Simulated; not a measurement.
# B2Lu, PBE0: a self-consistent calculation at fixed positions

Program: an electronic-structure code (development build), plane waves with its own PAW datasets. The cell matches entry 1510749 of the Crystallography Open Database, at 1.048 times its volume per atom.

## Input

Lengths are in Å, energies in eV and positions fractional. Keys for the starting density, mixing and convergence are left out.

```yaml
crystal:
  lattice:
    - [3.295499, 0.0, 0.0]
    - [-1.647749, 2.853986, 0.0]
    - [0.0, 0.0, 3.764703]
  atoms:
    - { symbol: B, position: [0.3333, 0.6667, 0.5] }
    - { symbol: B, position: [0.6666, 0.3333, 0.5] }
    - { symbol: Lu, position: [0.0, 0.0, 0.0] }
kpoints:
  mp_grid: { grid: [4, 4, 3], shift: [0, 0, 0] }
magnetization:
  spin_polarized: false
scf:
  occupations: { method: gaussian, width: 0.033 }
hamiltonian:
  pseudopotentials: { kind: paw }
  xc: pbe0
basis:
  ecutwfc: 420
```

## Result

The hybrid ran on the mesh above. Its free energy and density were then corrected to a 6×6×5 mesh, by adding the change that a PBE run showed between the two meshes.

- Free energy: -15044.1378 eV per cell, -5014.7126 eV per atom (its zero depends on the PAW datasets)
- Valence electrons: 31
- k-points at the start of the run: 14
- Spin: not polarised

Electrons near each atom are the smooth valence density's integral over a sphere (radii in Å: B 1.15, Lu 1.40). The spheres may overlap, only waves up to 11 Å⁻¹ are summed, and the values aren't ionic charges.

| Atom | Electrons |
|---|---|
| B 1 | 2.95 |
| B 2 | 2.95 |
| Lu 3 | 23.08 |

Long-wave Fourier components of the smooth valence density, as its integral over the cell times exp(-iG·r), in electrons:

| h k l | d, Å | Re | Im |
|---|---|---|---|
| 0 0 1 | 3.765 | 15.6 | 0.00 |
| 0 1 0 | 2.854 | 15.4 | 0.00 |
| 1 0 0 | 2.854 | 15.4 | 0.00 |
| 1 -1 0 | 2.854 | 15.4 | 0.00 |
| 0 1 1 | 2.274 | 14.9 | 0.00 |
| 0 1 -1 | 2.274 | 14.9 | 0.00 |
| 1 0 1 | 2.274 | 14.9 | 0.00 |
| 1 0 -1 | 2.274 | 14.9 | 0.00 |
| 1 -1 1 | 2.274 | 14.9 | 0.00 |
| 1 -1 -1 | 2.274 | 14.9 | 0.00 |
| 0 0 2 | 1.882 | 12.4 | 0.00 |
| 1 -2 0 | 1.648 | 10.1 | 0.00 |
| 1 1 0 | 1.648 | 10.1 | 0.00 |
| 2 -1 0 | 1.648 | 10.1 | 0.00 |

This state isn't known to be the ground state.
